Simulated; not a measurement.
# Zn10Lu2, r2SCAN: a self-consistent calculation at fixed positions

Program: an electronic-structure code (development build), plane waves with its own PAW datasets. The cell is a known structure type with other elements put in, at an estimated volume, with no exact symmetry. It was generated, and needn't be a real material.

## Input

Lengths are in Å, energies in eV and positions fractional. Keys for the starting density, mixing and convergence are left out.

```yaml
crystal:
  lattice:
    - [5.36885178, -0.00532402, -0.03108416]
    - [-2.68903645, 4.69825798, -0.01180491]
    - [-0.05134292, -0.05215901, 8.72067089]
  atoms:
    - { symbol: Zn, position: [0.295528, 0.63581, 0.629927] }
    - { symbol: Zn, position: [0.673819, 0.335031, 0.136406] }
    - { symbol: Zn, position: [0.116297, 0.79285, 0.950794] }
    - { symbol: Zn, position: [0.299286, 0.15218, 0.481958] }
    - { symbol: Zn, position: [0.163062, 0.325206, 0.971089] }
    - { symbol: Zn, position: [0.837384, 0.186259, 0.450204] }
    - { symbol: Zn, position: [0.652096, 0.812986, 0.982099] }
    - { symbol: Zn, position: [0.798246, 0.652095, 0.449616] }
    - { symbol: Zn, position: [0.027403, 0.044959, 0.169353] }
    - { symbol: Zn, position: [0.005869, 0.027289, 0.69525] }
    - { symbol: Lu, position: [0.354175, 0.686477, 0.25249] }
    - { symbol: Lu, position: [0.699245, 0.304392, 0.76646] }
kpoints:
  mp_grid: { grid: [4, 4, 2], shift: [0.5, 0.5, 0.5] }
magnetization:
  spin_polarized: false
scf:
  occupations: { method: gaussian, width: 0.0132 }
  lower_state_search: "off"
hamiltonian:
  pseudopotentials: { kind: paw }
  xc: r2scan
basis:
  ecutwfc: 500
```

## Result

- Free energy: -62744.0764 eV per cell, -5228.6730 eV per atom (its zero depends on the PAW datasets)
- Energy extrapolated to zero smearing: -62744.0759 eV per cell
- Valence electrons: 170
- k-points at the start of the run: 16
- Spin: not polarised

Electrons near each atom are the smooth valence density's integral over a sphere (radii in Å: Zn 1.40, Lu 1.40). The spheres may overlap, only waves up to 11 Å⁻¹ are summed, and the values aren't ionic charges.

| Atom | Electrons |
|---|---|
| Zn 1 | 11.00 |
| Zn 2 | 11.04 |
| Zn 3 | 11.33 |
| Zn 4 | 11.33 |
| Zn 5 | 11.51 |
| Zn 6 | 11.30 |
| Zn 7 | 11.39 |
| Zn 8 | 11.24 |
| Zn 9 | 11.48 |
| Zn 10 | 11.35 |
| Lu 11 | 22.79 |
| Lu 12 | 22.74 |

Long-wave Fourier components of the smooth valence density, as its integral over the cell times exp(-iG·r), in electrons:

| h k l | d, Å | Re | Im |
|---|---|---|---|
| 0 0 1 | 8.720 | 3.81 | -1.21 |
| 0 1 0 | 4.695 | -1.15 | -5.35 |
| 1 -1 0 | 4.665 | -4.78 | 8.07 |
| 1 0 0 | 4.657 | 5.73 | 1.93 |
| 0 0 2 | 4.360 | -2.27 | -4.31 |
| 0 1 -1 | 4.155 | -21.2 | 3.41 |
| 1 0 -1 | 4.135 | 16.9 | -9.01 |
| 1 -1 -1 | 4.121 | -16.1 | 8.90 |
| 0 1 1 | 4.114 | 20.8 | 6.25 |
| 1 -1 1 | 4.106 | 16.4 | -2.53 |
| 1 0 1 | 4.080 | -13.7 | 8.00 |
| 0 1 -2 | 3.214 | 10.5 | 6.01 |
| 1 0 -2 | 3.208 | 21.7 | -2.11 |
| 1 -1 -2 | 3.192 | 17.9 | 0.57 |

This state isn't known to be the ground state.
